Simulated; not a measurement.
# Cr4S8Cd2, r2SCAN: a self-consistent calculation at fixed positions

Program: an electronic-structure code (development build), plane waves with its own PAW datasets. The cell matches entry 1541138 of the Crystallography Open Database, at 0.984 times its volume per atom.

## Input

Lengths are in Å, energies in eV and positions fractional. Keys for the starting density, mixing and convergence are left out.

```yaml
crystal:
  lattice:
    - [0.0, 5.08083845, 5.08083845]
    - [5.08083845, 0.0, 5.08083845]
    - [5.08083845, 5.08083845, 0.0]
  atoms:
    - { symbol: Cr, position: [0.625, 0.625, 0.625] }
    - { symbol: Cr, position: [0.125, 0.625, 0.625] }
    - { symbol: Cr, position: [0.625, 0.625, 0.125] }
    - { symbol: Cr, position: [0.625, 0.125, 0.625] }
    - { symbol: S, position: [0.3893, 0.3893, 0.3893] }
    - { symbol: S, position: [0.4179, 0.8607, 0.8607] }
    - { symbol: S, position: [0.3893, 0.3893, 0.8321] }
    - { symbol: S, position: [0.8607, 0.4179, 0.8607] }
    - { symbol: S, position: [0.8321, 0.3893, 0.3893] }
    - { symbol: S, position: [0.8607, 0.8607, 0.8607] }
    - { symbol: S, position: [0.3893, 0.8321, 0.3893] }
    - { symbol: S, position: [0.8607, 0.8607, 0.4179] }
    - { symbol: Cd, position: [0.0, 0.0, 0.0] }
    - { symbol: Cd, position: [0.25, 0.25, 0.25] }
kpoints:
  mp_grid: { grid: [3, 3, 3], shift: [0.0, 0.0, 0.0] }
magnetization:
  spin_polarized: false
scf:
  occupations: { method: tetrahedron }
  lower_state_search: "off"
hamiltonian:
  pseudopotentials: { kind: paw }
  xc: r2scan
basis:
  ecutwfc: 500
```

## Result

- Free energy: -37318.8283 eV per cell, -2665.6306 eV per atom (its zero depends on the PAW datasets)
- Valence electrons: 144
- k-points at the start of the run: 4
- Spin: not polarised

Electrons near each atom are the smooth valence density's integral over a sphere (radii in Å: Cr 1.40, S 1.32, Cd 1.40). The spheres may overlap, only waves up to 11 Å⁻¹ are summed, and the values aren't ionic charges.

| Atom | Electrons |
|---|---|
| Cr 1 | 13.42 |
| Cr 2 | 13.42 |
| Cr 3 | 13.42 |
| Cr 4 | 13.42 |
| S 5 | 5.47 |
| S 6 | 5.47 |
| S 7 | 5.47 |
| S 8 | 5.47 |
| S 9 | 5.47 |
| S 10 | 5.47 |
| S 11 | 5.47 |
| S 12 | 5.47 |
| Cd 13 | 18.90 |
| Cd 14 | 18.90 |

Long-wave Fourier components of the smooth valence density, as its integral over the cell times exp(-iG·r), in electrons:

| h k l | d, Å | Re | Im |
|---|---|---|---|
| 0 0 1 | 5.867 | -3.43 | 3.43 |
| 0 1 0 | 5.867 | -3.43 | 3.43 |
| 1 0 0 | 5.867 | -3.43 | 3.43 |
| 1 1 1 | 5.867 | -3.43 | -3.43 |
| 0 1 -1 | 3.593 | 30.7 | 0.00 |
| 1 0 -1 | 3.593 | 30.7 | 0.00 |
| 1 1 2 | 3.593 | 30.7 | 0.00 |
| 1 2 1 | 3.593 | 30.7 | 0.00 |
| 1 -1 0 | 3.593 | 30.7 | 0.00 |
| 2 1 1 | 3.593 | 30.7 | 0.00 |
| 0 1 2 | 3.064 | 26.3 | 26.3 |
| 0 2 1 | 3.064 | 26.3 | 26.3 |
| 1 0 2 | 3.064 | 26.3 | 26.3 |
| 1 1 -1 | 3.064 | 26.3 | -26.3 |

This state isn't known to be the ground state.
